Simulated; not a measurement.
# Tb2Hg2, PBE: a self-consistent calculation at fixed positions

Program: an electronic-structure code (development build), plane waves with its own PAW datasets. The cell is strained, with displaced atoms. It was generated, and needn't be a real material.

## Input

Lengths are in Å, energies in eV and positions fractional. Keys for the starting density, mixing and convergence are left out.

```yaml
crystal:
  lattice:
    - [3.764453, -0.015859, -3.714207]
    - [-0.017729, 3.807905, -0.001869]
    - [3.77745, -0.019598, 3.727204]
  atoms:
    - { symbol: Tb, position: [0.984646, 0.497728, 0.459973] }
    - { symbol: Tb, position: [0.492161, 0.501811, 0.988143] }
    - { symbol: Hg, position: [0.020351, 0.990646, 0.002293] }
    - { symbol: Hg, position: [0.506585, 0.970201, 0.509552] }
kpoints:
  mp_grid: { grid: [4, 5, 4], shift: [0.5, 0.0, 0.0] }
magnetization:
  spin_polarized: true
scf:
  occupations: { method: gaussian, width: 0.0539 }
hamiltonian:
  pseudopotentials: { kind: paw }
  xc: pbe
basis:
  ecutwfc: 420
```

## Result

- Free energy: -47516.2441 eV per cell, -11879.0610 eV per atom (its zero depends on the PAW datasets)
- Energy extrapolated to zero smearing: -47516.2354 eV per cell
- Valence electrons: 78
- k-points at the start of the run: 40
- Spin: collinear
- Total spin moment of the cell: about 0.0 μB

Electrons near each atom are the smooth valence density's integral over a sphere (radii in Å: Tb 1.40, Hg 1.40). The spheres may overlap, only waves up to 11 Å⁻¹ are summed, and the values aren't ionic charges. The spin moments are the program's own, from other spheres that don't overlap.

| Atom | Electrons | Spin moment, μB |
|---|---|---|
| Tb 1 | 16.71 | -5.77 |
| Tb 2 | 16.71 | 5.77 |
| Hg 3 | 18.68 | 0.00 |
| Hg 4 | 18.67 | 0.00 |

Long-wave Fourier components of the smooth valence density, as its integral over the cell times exp(-iG·r), in electrons:

| h k l | d, Å | Re | Im |
|---|---|---|---|
| 0 0 1 | 5.306 | 0.48 | -1.96 |
| 1 0 0 | 5.288 | -0.17 | -0.73 |
| 0 1 0 | 3.808 | 2.31 | 3.60 |
| 1 0 1 | 3.771 | 3.30 | -9.85 |
| 1 0 -1 | 3.721 | 2.66 | 1.02 |
| 0 1 -1 | 3.104 | 0.07 | -3.96 |
| 1 -1 0 | 3.099 | 0.13 | 0.29 |
| 0 1 1 | 3.083 | -0.30 | 1.28 |
| 1 1 0 | 3.081 | 0.17 | -3.59 |
| 1 -1 1 | 2.692 | 42.3 | -0.60 |
| 1 1 1 | 2.667 | 42.4 | 4.90 |
| 1 1 -1 | 2.663 | 42.8 | -0.17 |
| 1 -1 -1 | 2.660 | 42.7 | -5.68 |
| 0 0 2 | 2.653 | 41.6 | 4.91 |

This state isn't known to be the ground state. An open f shell has many self-consistent states, and a run often ends in a higher one.
